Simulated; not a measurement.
# Pr2Al8Co2, r2SCAN: a self-consistent calculation at fixed positions

Program: an electronic-structure code (development build), plane waves with its own PAW datasets. The cell is a known structure type with other elements put in, at an estimated volume. It was generated, and needn't be a real material.

## Input

Lengths are in Å, energies in eV and positions fractional. Keys for the starting density, mixing and convergence are left out.

```yaml
crystal:
  lattice:
    - [7.667115, 0.0, 0.0]
    - [0.0, 4.064039, 0.0]
    - [0.0, 0.0, 6.992098]
  atoms:
    - { symbol: Pr, position: [0.25, 0.0, 0.388] }
    - { symbol: Pr, position: [0.75, 0.0, 0.612] }
    - { symbol: Al, position: [0.0, 0.0, 0.0] }
    - { symbol: Al, position: [0.5, 0.0, 0.0] }
    - { symbol: Al, position: [0.25, 0.5, 0.022] }
    - { symbol: Al, position: [0.75, 0.5, 0.978] }
    - { symbol: Co, position: [0.25, 0.0, 0.813] }
    - { symbol: Co, position: [0.75, 0.0, 0.187] }
    - { symbol: Al, position: [0.061, 0.5, 0.708] }
    - { symbol: Al, position: [0.439, 0.5, 0.708] }
    - { symbol: Al, position: [0.561, 0.5, 0.292] }
    - { symbol: Al, position: [0.939, 0.5, 0.292] }
kpoints:
  mp_grid: { grid: [3, 5, 3], shift: [0.5, 0.0, 0.0] }
magnetization:
  spin_polarized: false
scf:
  occupations: { method: fermi_dirac }
  lower_state_search: standard
hamiltonian:
  pseudopotentials: { kind: paw }
  xc: r2scan
basis:
  ecutwfc: 500
```

## Result

- Free energy: -28486.8522 eV per cell, -2373.9043 eV per atom (its zero depends on the PAW datasets)
- Energy extrapolated to zero smearing: -28486.4843 eV per cell
- Valence electrons: 84
- k-points at the start of the run: 12
- Spin: not polarised

Electrons near each atom are the smooth valence density's integral over a sphere (radii in Å: Pr 1.40, Al 1.40, Co 1.39). The spheres may overlap, only waves up to 11 Å⁻¹ are summed, and the values aren't ionic charges.

| Atom | Electrons |
|---|---|
| Pr 1 | 10.40 |
| Pr 2 | 10.40 |
| Al 3 | 2.35 |
| Al 4 | 2.35 |
| Al 5 | 2.29 |
| Al 6 | 2.29 |
| Co 7 | 17.05 |
| Co 8 | 17.05 |
| Al 9 | 2.13 |
| Al 10 | 2.13 |
| Al 11 | 2.13 |
| Al 12 | 2.13 |

Long-wave Fourier components of the smooth valence density, as its integral over the cell times exp(-iG·r), in electrons:

| h k l | d, Å | Re | Im |
|---|---|---|---|
| 0 0 1 | 6.992 | 2.43 | 0.00 |
| 1 0 1 | 5.166 | 18.1 | 0.00 |
| 1 0 -1 | 5.166 | -18.1 | 0.00 |
| 0 1 0 | 4.064 | 39.6 | 0.00 |
| 2 0 0 | 3.834 | -40.1 | 0.00 |
| 0 1 1 | 3.514 | 1.17 | 0.00 |
| 0 1 -1 | 3.514 | 1.17 | 0.00 |
| 0 0 2 | 3.496 | -16.7 | 0.00 |
| 2 0 1 | 3.361 | -1.09 | 0.00 |
| 2 0 -1 | 3.361 | -1.09 | 0.00 |
| 1 1 1 | 3.194 | 15.7 | 0.00 |
| 1 1 -1 | 3.194 | -15.7 | 0.00 |
| 1 -1 1 | 3.194 | 15.7 | 0.00 |
| 1 -1 -1 | 3.194 | -15.7 | 0.00 |

This state isn't known to be the ground state.
